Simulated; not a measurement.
# Pb2V2O6, r2SCAN: a self-consistent calculation at fixed positions

Program: an electronic-structure code (development build), plane waves with its own PAW datasets. The cell matches entry 4004043 of the Crystallography Open Database, at 0.995 times its volume per atom.

## Input

Lengths are in Å, energies in eV and positions fractional. Keys for the starting density, mixing and convergence are left out.

```yaml
crystal:
  lattice:
    - [3.80137787, 3.80137787, 0.0]
    - [0.0, 3.80137787, 4.69099301]
    - [3.80137787, 0.0, 4.69099301]
  atoms:
    - { symbol: Pb, position: [0.0, 0.0, 0.0] }
    - { symbol: Pb, position: [0.5, 0.5, 0.5] }
    - { symbol: V, position: [0.2163, 0.2837, 0.2837] }
    - { symbol: V, position: [0.7163, 0.7837, 0.7837] }
    - { symbol: O, position: [0.3949, 0.1051, 0.1051] }
    - { symbol: O, position: [0.8949, 0.6051, 0.6051] }
    - { symbol: O, position: [0.40425, 0.59575, 0.09575] }
    - { symbol: O, position: [0.90425, 0.09575, 0.59575] }
    - { symbol: O, position: [0.40425, 0.09575, 0.59575] }
    - { symbol: O, position: [0.90425, 0.59575, 0.09575] }
kpoints:
  mp_grid: { grid: [4, 4, 4], shift: [0.0, 0.5, 0.5] }
magnetization:
  spin_polarized: true
scf:
  occupations: { method: gaussian, width: 0.0932 }
hamiltonian:
  pseudopotentials: { kind: paw }
  xc: r2scan
basis:
  ecutwfc: 500
```

## Result

- Free energy: -33092.9783 eV per cell, -3309.2978 eV per atom (its zero depends on the PAW datasets)
- Energy extrapolated to zero smearing: -33092.9783 eV per cell
- Valence electrons: 90
- k-points at the start of the run: 32 (the crystal's symmetry wasn't imposed)
- Spin: collinear
- Total spin moment of the cell: about 0.0 μB

Electrons near each atom are the smooth valence density's integral over a sphere (radii in Å: Pb 1.40, V 1.40, O 0.95). The spheres may overlap, only waves up to 11 Å⁻¹ are summed, and the values aren't ionic charges. The spin moments are the program's own, from other spheres that don't overlap.

| Atom | Electrons | Spin moment, μB |
|---|---|---|
| Pb 1 | 11.91 | 0.00 |
| Pb 2 | 11.91 | 0.00 |
| V 3 | 13.33 | -0.71 |
| V 4 | 13.33 | 0.71 |
| O 5 | 5.71 | 0.08 |
| O 6 | 5.71 | -0.08 |
| O 7 | 5.74 | 0.00 |
| O 8 | 5.74 | 0.00 |
| O 9 | 5.74 | 0.00 |
| O 10 | 5.74 | 0.00 |

Long-wave Fourier components of the smooth valence density, as its integral over the cell times exp(-iG·r), in electrons:

| h k l | d, Å | Re | Im |
|---|---|---|---|
| 0 1 1 | 4.691 | -3.38 | 18.1 |
| 1 0 1 | 3.801 | -10.5 | 0.00 |
| 1 1 0 | 3.801 | -10.5 | 0.00 |
| 1 2 1 | 2.953 | 27.4 | 1.91 |
| 1 0 -1 | 2.953 | 27.4 | -1.91 |
| 1 1 2 | 2.953 | 27.4 | 1.91 |
| 1 -1 0 | 2.953 | 27.4 | -1.91 |
| 0 1 -1 | 2.688 | 19.9 | 0.00 |
| 2 1 1 | 2.688 | 19.9 | 0.00 |
| 0 2 2 | 2.345 | 2.63 | -23.8 |
| 0 0 2 | 2.332 | 5.88 | -15.5 |
| 0 2 0 | 2.332 | 5.88 | -15.5 |
| 2 0 0 | 2.332 | 5.88 | 15.5 |
| 2 2 2 | 2.332 | 5.88 | -15.5 |

This state isn't known to be the ground state.
